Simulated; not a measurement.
# N2Ti2Br2, LDA: a self-consistent calculation at fixed positions

Program: an electronic-structure code (development build), plane waves with its own PAW datasets. The cell is a known structure type with other elements put in, at an estimated volume. It was generated, and needn't be a real material.

## Input

Lengths are in Å, energies in eV and positions fractional. Keys for the starting density, mixing and convergence are left out.

```yaml
crystal:
  lattice:
    - [3.72707379, 0.0, 0.0]
    - [0.0, 3.32419836, 0.0]
    - [0.0, 0.0, 8.46890395]
  atoms:
    - { symbol: "N", position: [0.0, 0.0, 0.97] }
    - { symbol: "N", position: [0.5, 0.5, 0.03] }
    - { symbol: Ti, position: [0.0, 0.5, 0.08] }
    - { symbol: Ti, position: [0.5, 0.0, 0.92] }
    - { symbol: Br, position: [0.0, 0.0, 0.315] }
    - { symbol: Br, position: [0.5, 0.5, 0.685] }
kpoints:
  mp_grid: { grid: [5, 5, 2], shift: [0.5, 0.0, 0.5] }
magnetization:
  spin_polarized: false
scf:
  occupations: { method: fermi_dirac }
  lower_state_search: "off"
hamiltonian:
  pseudopotentials: { kind: paw }
  xc: lda
basis:
  ecutwfc: 420
```

## Result

- Free energy: -11044.5865 eV per cell, -1840.7644 eV per atom (its zero depends on the PAW datasets)
- Energy extrapolated to zero smearing: -11044.5850 eV per cell
- Valence electrons: 48
- k-points at the start of the run: 9
- Spin: not polarised

Electrons near each atom are the smooth valence density's integral over a sphere (radii in Å: N 1.02, Ti 1.40, Br 1.40). The spheres may overlap, only waves up to 11 Å⁻¹ are summed, and the values aren't ionic charges.

| Atom | Electrons |
|---|---|
| N 1 | 5.18 |
| N 2 | 5.18 |
| Ti 3 | 12.20 |
| Ti 4 | 12.20 |
| Br 5 | 6.09 |
| Br 6 | 6.09 |

Long-wave Fourier components of the smooth valence density, as its integral over the cell times exp(-iG·r), in electrons:

| h k l | d, Å | Re | Im |
|---|---|---|---|
| 0 0 1 | 8.469 | 23.7 | 0.00 |
| 0 0 2 | 4.234 | 11.2 | 0.00 |
| 1 0 1 | 3.411 | 0.00 | -12.6 |
| 1 0 -1 | 3.411 | 0.00 | 12.6 |
| 0 1 1 | 3.094 | 0.00 | 2.85 |
| 0 1 -1 | 3.094 | 0.00 | -2.85 |
| 0 0 3 | 2.823 | 11.3 | 0.00 |
| 1 0 2 | 2.798 | 0.00 | -5.66 |
| 1 0 -2 | 2.798 | 0.00 | 5.66 |
| 0 1 2 | 2.615 | 0.00 | 16.2 |
| 0 1 -2 | 2.615 | 0.00 | -16.2 |
| 1 1 0 | 2.481 | -2.76 | 0.00 |
| 1 -1 0 | 2.481 | -2.76 | 0.00 |
| 1 1 1 | 2.381 | -6.13 | 0.00 |

This state isn't known to be the ground state.
